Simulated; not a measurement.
# Hf2Co4, a composed functional +U: a self-consistent calculation at fixed positions

Program: an electronic-structure code (development build), plane waves with its own PAW datasets. The cell matches entry 1524140 of the Crystallography Open Database, at 1.047 times its volume per atom.

## Input

Lengths are in Å, energies in eV and positions fractional. Keys for the starting density, mixing and convergence are left out.

```yaml
crystal:
  lattice:
    - [0.0, 3.502374, 3.502374]
    - [3.502374, 0.0, 3.502374]
    - [3.502374, 3.502374, 0.0]
  atoms:
    - { symbol: Hf, position: [0.0, 0.0, 0.0] }
    - { symbol: Hf, position: [0.25, 0.25, 0.25] }
    - { symbol: Co, position: [0.625, 0.625, 0.625] }
    - { symbol: Co, position: [0.125, 0.625, 0.625] }
    - { symbol: Co, position: [0.625, 0.625, 0.125] }
    - { symbol: Co, position: [0.625, 0.125, 0.625] }
kpoints:
  mp_grid: { grid: [5, 5, 5], shift: [0.0, 0.0, 0.0] }
magnetization:
  spin_polarized: false
scf:
  occupations: { method: gaussian, width: 0.0898 }
  lower_state_search: "off"
hamiltonian:
  pseudopotentials: { kind: paw }
  xc: { exchange: b88, correlation: lyp }
  hubbard:
    projectors: all-electron-ortho-atomic
    sites: [{ species: Hf, l: d, u_eff: 1.96 }]
basis:
  ecutwfc: 420
```

## Result

- Free energy: -52024.8321 eV per cell, -8670.8054 eV per atom (its zero depends on the PAW datasets)
- Energy extrapolated to zero smearing: -52024.8087 eV per cell
- Valence electrons: 120
- k-points at the start of the run: 10
- Spin: not polarised

Electrons near each atom are the smooth valence density's integral over a sphere (radii in Å: Hf 1.40, Co 1.39). The spheres may overlap, only waves up to 11 Å⁻¹ are summed, and the values aren't ionic charges.

| Atom | Electrons |
|---|---|
| Hf 1 | 23.86 |
| Hf 2 | 23.86 |
| Co 3 | 17.00 |
| Co 4 | 17.00 |
| Co 5 | 17.00 |
| Co 6 | 17.00 |

Eigenvalues of the Hubbard occupation matrices (for one spin):

- Hf 1 5d: 0.31 0.31 0.31 0.33 0.33
- Hf 2 5d: 0.31 0.31 0.31 0.33 0.33

Long-wave Fourier components of the smooth valence density, as its integral over the cell times exp(-iG·r), in electrons:

| h k l | d, Å | Re | Im |
|---|---|---|---|
| 0 0 1 | 4.044 | 0.14 | -0.14 |
| 0 1 0 | 4.044 | 0.14 | -0.14 |
| 1 0 0 | 4.044 | 0.14 | -0.14 |
| 1 1 1 | 4.044 | 0.14 | 0.14 |
| 0 1 -1 | 2.477 | 30.0 | 0.00 |
| 1 0 -1 | 2.477 | 30.0 | 0.00 |
| 1 1 2 | 2.477 | 30.0 | 0.00 |
| 1 2 1 | 2.477 | 30.0 | 0.00 |
| 1 -1 0 | 2.477 | 30.0 | 0.00 |
| 2 1 1 | 2.477 | 30.0 | 0.00 |
| 0 1 2 | 2.112 | 27.1 | 27.1 |
| 0 2 1 | 2.112 | 27.1 | 27.1 |
| 1 0 2 | 2.112 | 27.1 | 27.1 |
| 1 1 -1 | 2.112 | 27.1 | -27.1 |

This state isn't known to be the ground state.
